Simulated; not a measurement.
# K2Se4Nb2, r2SCAN: a self-consistent calculation at fixed positions

Program: an electronic-structure code (development build), plane waves with its own PAW datasets. The cell is strained, with displaced atoms. It was generated, and needn't be a real material.

## Input

Lengths are in Å, energies in eV and positions fractional. Keys for the starting density, mixing and convergence are left out.

```yaml
crystal:
  lattice:
    - [3.483083, -0.003429, -0.00643]
    - [-1.744511, 3.016432, 0.013599]
    - [-0.031487, 0.058708, 17.140603]
  atoms:
    - { symbol: K, position: [0.885763, 0.913394, 0.015529] }
    - { symbol: K, position: [0.002102, 0.988414, 0.48657] }
    - { symbol: Se, position: [0.342544, 0.722286, 0.150451] }
    - { symbol: Se, position: [0.670119, 0.30734, 0.66472] }
    - { symbol: Se, position: [0.381632, 0.627961, 0.375244] }
    - { symbol: Se, position: [0.512176, 0.26224, 0.841936] }
    - { symbol: Nb, position: [0.889045, 0.069379, 0.249302] }
    - { symbol: Nb, position: [0.943272, 0.051956, 0.752766] }
kpoints:
  mp_grid: { grid: [6, 6, 1], shift: [0.0, 0.0, 0.5] }
magnetization:
  spin_polarized: false
scf:
  occupations: { method: fermi_dirac }
  lower_state_search: "off"
hamiltonian:
  pseudopotentials: { kind: paw }
  xc: r2scan
basis:
  ecutwfc: 500
```

## Result

- Free energy: -34128.6673 eV per cell, -4266.0834 eV per atom (its zero depends on the PAW datasets)
- Energy extrapolated to zero smearing: -34128.6177 eV per cell
- Valence electrons: 108
- k-points at the start of the run: 20
- Spin: not polarised

Electrons near each atom are the smooth valence density's integral over a sphere (radii in Å: K 1.40, Se 1.40, Nb 1.40). The spheres may overlap, only waves up to 11 Å⁻¹ are summed, and the values aren't ionic charges.

| Atom | Electrons |
|---|---|
| K 1 | 7.91 |
| K 2 | 8.03 |
| Se 3 | 15.32 |
| Se 4 | 15.48 |
| Se 5 | 15.17 |
| Se 6 | 15.40 |
| Nb 7 | 11.17 |
| Nb 8 | 11.79 |

Long-wave Fourier components of the smooth valence density, as its integral over the cell times exp(-iG·r), in electrons:

| h k l | d, Å | Re | Im |
|---|---|---|---|
| 0 0 1 | 17.140 | -1.14 | 1.27 |
| 0 0 2 | 8.570 | -25.8 | 1.50 |
| 0 0 3 | 5.713 | -4.20 | -15.6 |
| 0 0 4 | 4.285 | -9.58 | 8.56 |
| 0 0 5 | 3.428 | 7.01 | -6.81 |
| 1 -1 0 | 3.018 | 3.39 | 10.0 |
| 0 1 0 | 3.015 | 7.76 | -4.54 |
| 1 0 0 | 3.013 | -9.93 | 3.87 |
| 1 -1 -1 | 2.976 | -32.9 | -5.29 |
| 0 1 1 | 2.973 | 36.9 | 4.59 |
| 1 -1 1 | 2.969 | 30.5 | -2.02 |
| 1 0 1 | 2.968 | -21.4 | -3.69 |
| 1 0 -1 | 2.968 | 17.0 | 1.45 |
| 0 1 -1 | 2.966 | -26.4 | -0.25 |

This state isn't known to be the ground state.
